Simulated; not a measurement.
# I6Ga2, PBE: a self-consistent calculation at fixed positions

Program: an electronic-structure code (development build), plane waves with its own PAW datasets. The cell is a known structure type with other elements put in, then strained and with its atoms displaced. It was generated, and needn't be a real material.

## Input

Lengths are in Å, energies in eV and positions fractional. Keys for the starting density, mixing and convergence are left out.

```yaml
crystal:
  lattice:
    - [7.358373, 0.029636, 0.048831]
    - [-3.653521, 6.153819, 0.080888]
    - [-3.620176, 2.167032, 7.233265]
  atoms:
    - { symbol: I, position: [0.720893, 0.912523, 0.244183] }
    - { symbol: I, position: [0.154529, 0.649928, 0.296664] }
    - { symbol: I, position: [0.432314, 0.240968, 0.213643] }
    - { symbol: I, position: [0.193521, 0.042839, 0.719751] }
    - { symbol: I, position: [0.883351, 0.413984, 0.733149] }
    - { symbol: I, position: [0.617558, 0.79799, 0.711805] }
    - { symbol: Ga, position: [0.063835, 0.974757, 0.131418] }
    - { symbol: Ga, position: [0.005817, 0.098256, 0.843103] }
kpoints:
  mp_grid: { grid: [3, 3, 3], shift: [0.5, 0.5, 0.0] }
magnetization:
  spin_polarized: false
scf:
  occupations: { method: fermi_dirac }
  lower_state_search: "off"
hamiltonian:
  pseudopotentials: { kind: paw }
  xc: pbe
total_charge: -1
basis:
  ecutwfc: 420
```

## Result

- Free energy: -52639.1821 eV per cell, -6579.8978 eV per atom (its zero depends on the PAW datasets)
- Energy extrapolated to zero smearing: -52639.0870 eV per cell
- Valence electrons: 129
- k-points at the start of the run: 14
- Spin: not polarised

Electrons near each atom are the smooth valence density's integral over a sphere (radii in Å: I 1.40, Ga 1.40). The spheres may overlap, only waves up to 11 Å⁻¹ are summed, and the values aren't ionic charges.

| Atom | Electrons |
|---|---|
| I 1 | 15.06 |
| I 2 | 15.20 |
| I 3 | 15.18 |
| I 4 | 15.23 |
| I 5 | 15.16 |
| I 6 | 15.12 |
| Ga 7 | 12.60 |
| Ga 8 | 12.66 |

Long-wave Fourier components of the smooth valence density, as its integral over the cell times exp(-iG·r), in electrons:

| h k l | d, Å | Re | Im |
|---|---|---|---|
| 0 0 1 | 7.219 | 6.21 | 1.47 |
| 1 0 0 | 6.133 | 19.7 | -2.62 |
| 1 -1 -1 | 6.056 | 23.5 | -8.59 |
| 0 1 0 | 5.877 | 31.3 | 2.60 |
| 0 1 1 | 5.439 | 22.6 | -10.4 |
| 1 -1 0 | 5.429 | 15.4 | -0.68 |
| 1 0 -1 | 5.403 | 19.9 | -15.8 |
| 1 0 1 | 4.178 | -2.55 | 11.5 |
| 1 -1 -2 | 4.118 | 12.6 | 11.1 |
| 0 1 -1 | 4.001 | 3.93 | -9.17 |
| 2 -1 -1 | 3.679 | -20.2 | -4.50 |
| 0 0 2 | 3.610 | -68.8 | -12.4 |
| 0 1 2 | 3.603 | -12.7 | -13.3 |
| 1 1 0 | 3.600 | -4.28 | -6.99 |

This state isn't known to be the ground state.
